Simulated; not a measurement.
# As2I6, PBE: a self-consistent calculation at fixed positions

Program: an electronic-structure code (development build), plane waves with its own PAW datasets. The cell is strained, with displaced atoms. It was generated, and needn't be a real material.

## Input

Lengths are in Å, energies in eV and positions fractional. Keys for the starting density, mixing and convergence are left out.

```yaml
crystal:
  lattice:
    - [3.592837, 6.255882, -0.044637]
    - [-3.45913, 6.178686, -0.040281]
    - [-0.048887, -4.193458, 6.905157]
  atoms:
    - { symbol: As, position: [0.18604, 0.219604, 0.61608] }
    - { symbol: As, position: [0.784916, 0.792223, 0.3869] }
    - { symbol: I, position: [0.426042, 0.05828, 0.255754] }
    - { symbol: I, position: [0.732148, 0.438251, 0.24323] }
    - { symbol: I, position: [0.076234, 0.75029, 0.251008] }
    - { symbol: I, position: [0.577129, 0.905617, 0.745537] }
    - { symbol: I, position: [0.248177, 0.553913, 0.734639] }
    - { symbol: I, position: [0.957119, 0.221349, 0.768271] }
kpoints:
  mp_grid: { grid: [3, 3, 3], shift: [0.0, 0.5, 0.0] }
magnetization:
  spin_polarized: false
scf:
  occupations: { method: fermi_dirac }
  lower_state_search: "off"
hamiltonian:
  pseudopotentials: { kind: paw }
  xc: pbe
basis:
  ecutwfc: 420
```

## Result

- Free energy: -54789.4655 eV per cell, -6848.6832 eV per atom (its zero depends on the PAW datasets)
- Energy extrapolated to zero smearing: -54789.4654 eV per cell
- Valence electrons: 132
- k-points at the start of the run: 14
- Spin: not polarised

Electrons near each atom are the smooth valence density's integral over a sphere (radii in Å: As 1.40, I 1.40). The spheres may overlap, only waves up to 11 Å⁻¹ are summed, and the values aren't ionic charges.

| Atom | Electrons |
|---|---|
| As 1 | 14.16 |
| As 2 | 14.17 |
| I 3 | 15.16 |
| I 4 | 15.16 |
| I 5 | 15.08 |
| I 6 | 15.07 |
| I 7 | 15.20 |
| I 8 | 15.13 |

Long-wave Fourier components of the smooth valence density, as its integral over the cell times exp(-iG·r), in electrons:

| h k l | d, Å | Re | Im |
|---|---|---|---|
| 0 0 1 | 6.876 | -20.6 | 0.03 |
| 1 1 -1 | 5.974 | 9.86 | -0.02 |
| 1 0 0 | 5.917 | 7.61 | -1.92 |
| 0 1 0 | 5.820 | 7.08 | 2.32 |
| 1 0 -1 | 5.327 | -24.5 | -2.50 |
| 1 1 0 | 5.291 | -26.0 | -3.29 |
| 0 1 -1 | 5.249 | -25.5 | -2.66 |
| 1 1 -2 | 3.996 | 9.17 | 2.58 |
| 1 0 1 | 3.947 | 15.3 | 5.33 |
| 0 1 1 | 3.921 | 15.3 | -1.81 |
| 2 1 -1 | 3.607 | -14.7 | 2.37 |
| 1 2 -1 | 3.539 | -16.9 | -3.98 |
| 1 -1 0 | 3.525 | -4.82 | 5.37 |
| 1 0 -2 | 3.446 | 22.7 | 1.77 |

This state isn't known to be the ground state.
